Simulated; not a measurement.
# OC2H4, r2SCAN: a self-consistent calculation at fixed positions

Program: an electronic-structure code (development build), plane waves with its own PAW datasets. The system is an isolated atom, molecule or cluster in a periodic box.

## Input

Lengths are in Å, energies in eV and positions fractional. Keys for the starting density, mixing and convergence are left out.

```yaml
crystal:
  lattice:
    - [12.120868, 0.0, 0.0]
    - [0.0, 12.373443, 0.0]
    - [0.0, 0.0, 10.615175]
  atoms:
    - { symbol: O, position: [0.393395428, 0.591094305, 0.471316072] }
    - { symbol: C, position: [0.43947072, 0.48380761, 0.479070736] }
    - { symbol: C, position: [0.551678328, 0.469108257, 0.453191912] }
    - { symbol: H, position: [0.410161722, 0.61641599, 0.552880219] }
    - { symbol: H, position: [0.391577141, 0.411084101, 0.482061709] }
    - { symbol: H, position: [0.574415518, 0.38358401, 0.456681259] }
    - { symbol: H, position: [0.608422859, 0.520244823, 0.447119781] }
kpoints:
  mp_grid: { grid: [1, 1, 1], shift: [0.0, 0.0, 0.0] }
magnetization:
  spin_polarized: false
scf:
  occupations: { method: fermi_dirac }
  lower_state_search: "off"
hamiltonian:
  pseudopotentials: { kind: paw }
  xc: r2scan
basis:
  ecutwfc: 500
```

## Result

- Free energy: -1133.5723 eV per cell, -161.9389 eV per atom (its zero depends on the PAW datasets)
- Energy extrapolated to zero smearing: -1133.5723 eV per cell
- Valence electrons: 18
- k-points at the start of the run: 1
- Spin: not polarised

Electrons near each atom are the smooth valence density's integral over a sphere (radii in Å: O 0.95, C 1.06, H 0.66). The spheres may overlap, only waves up to 11 Å⁻¹ are summed, and the values aren't ionic charges.

| Atom | Electrons |
|---|---|
| O 1 | 5.96 |
| C 2 | 4.55 |
| C 3 | 4.62 |
| H 4 | 1.12 |
| H 5 | 0.90 |
| H 6 | 0.87 |
| H 7 | 1.09 |

Long-wave Fourier components of the smooth valence density, as its integral over the cell times exp(-iG·r), in electrons:

| h k l | d, Å | Re | Im |
|---|---|---|---|
| 0 1 0 | 12.373 | -15.9 | 1.69 |
| 1 0 0 | 12.121 | -15.0 | -3.97 |
| 0 0 1 | 10.615 | -16.9 | -3.16 |
| 1 1 0 | 8.659 | 15.6 | 2.14 |
| 1 -1 0 | 8.659 | 11.0 | 4.30 |
| 0 1 1 | 8.057 | 14.9 | 1.19 |
| 0 1 -1 | 8.057 | 14.8 | -4.50 |
| 1 0 1 | 7.986 | 13.9 | 6.53 |
| 1 0 -1 | 7.986 | 14.3 | 1.18 |
| 1 1 1 | 6.710 | -14.5 | -4.84 |
| 1 1 -1 | 6.710 | -14.8 | 0.70 |
| 1 -1 1 | 6.710 | -10.2 | -6.26 |
| 1 -1 -1 | 6.710 | -10.3 | -2.15 |
| 0 2 0 | 6.187 | 10.5 | -2.45 |

This state isn't known to be the ground state.
